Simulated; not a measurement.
# IrO6Ba2Sr, r2SCAN: a self-consistent calculation at fixed positions

Program: an electronic-structure code (development build), plane waves with its own PAW datasets. The cell is strained, with displaced atoms. It was generated, and needn't be a real material.

## Input

Lengths are in Å, energies in eV and positions fractional. Keys for the starting density, mixing and convergence are left out.

```yaml
crystal:
  lattice:
    - [5.990401, 0.045487, 0.050317]
    - [2.991215, 5.342714, -0.047425]
    - [3.006028, 1.710395, 5.08048]
  atoms:
    - { symbol: Ir, position: [0.453653, 0.482507, 0.558944] }
    - { symbol: O, position: [0.716008, 0.776481, 0.229677] }
    - { symbol: O, position: [0.239037, 0.742738, 0.755096] }
    - { symbol: O, position: [0.674133, 0.304209, 0.714814] }
    - { symbol: O, position: [0.311752, 0.219666, 0.726624] }
    - { symbol: O, position: [0.28038, 0.758262, 0.266178] }
    - { symbol: O, position: [0.706068, 0.270725, 0.248343] }
    - { symbol: Ba, position: [0.210167, 0.229501, 0.304422] }
    - { symbol: Ba, position: [0.768096, 0.671262, 0.778385] }
    - { symbol: Sr, position: [0.996711, 0.991789, 0.962571] }
kpoints:
  mp_grid: { grid: [4, 4, 4], shift: [0.5, 0.0, 0.0] }
magnetization:
  spin_polarized: false
scf:
  occupations: { method: fermi_dirac }
  lower_state_search: "off"
hamiltonian:
  pseudopotentials: { kind: paw }
  xc: r2scan
basis:
  ecutwfc: 500
```

## Result

- Free energy: -30845.6871 eV per cell, -3084.5687 eV per atom (its zero depends on the PAW datasets)
- Energy extrapolated to zero smearing: -30845.5554 eV per cell
- Valence electrons: 83
- k-points at the start of the run: 32
- Spin: not polarised

Electrons near each atom are the smooth valence density's integral over a sphere (radii in Å: Ir 1.40, O 0.95, Ba 1.40, Sr 1.40). The spheres may overlap, only waves up to 11 Å⁻¹ are summed, and the values aren't ionic charges.

| Atom | Electrons |
|---|---|
| Ir 1 | 17.07 |
| O 2 | 5.58 |
| O 3 | 5.77 |
| O 4 | 5.97 |
| O 5 | 5.76 |
| O 6 | 5.56 |
| O 7 | 5.56 |
| Ba 8 | 7.32 |
| Ba 9 | 7.33 |
| Sr 10 | 8.61 |

Long-wave Fourier components of the smooth valence density, as its integral over the cell times exp(-iG·r), in electrons:

| h k l | d, Å | Re | Im |
|---|---|---|---|
| 0 0 1 | 5.078 | -8.15 | 6.37 |
| 0 1 0 | 5.069 | -8.92 | -1.27 |
| 1 1 1 | 4.942 | -10.1 | 1.74 |
| 1 0 0 | 4.888 | -11.3 | -3.82 |
| 1 0 1 | 4.346 | 19.7 | 3.29 |
| 1 1 0 | 4.325 | 18.1 | 2.80 |
| 0 1 1 | 4.299 | 17.8 | -1.28 |
| 0 1 -1 | 3.142 | 11.6 | 10.9 |
| 1 1 2 | 3.071 | 12.3 | -1.47 |
| 1 2 1 | 3.060 | 10.9 | 2.84 |
| 1 -1 0 | 3.042 | 12.4 | -5.37 |
| 1 0 -1 | 3.038 | 10.1 | 8.16 |
| 2 1 1 | 2.995 | 13.5 | 7.62 |
| 1 0 2 | 2.658 | 4.03 | 7.70 |

This state isn't known to be the ground state.
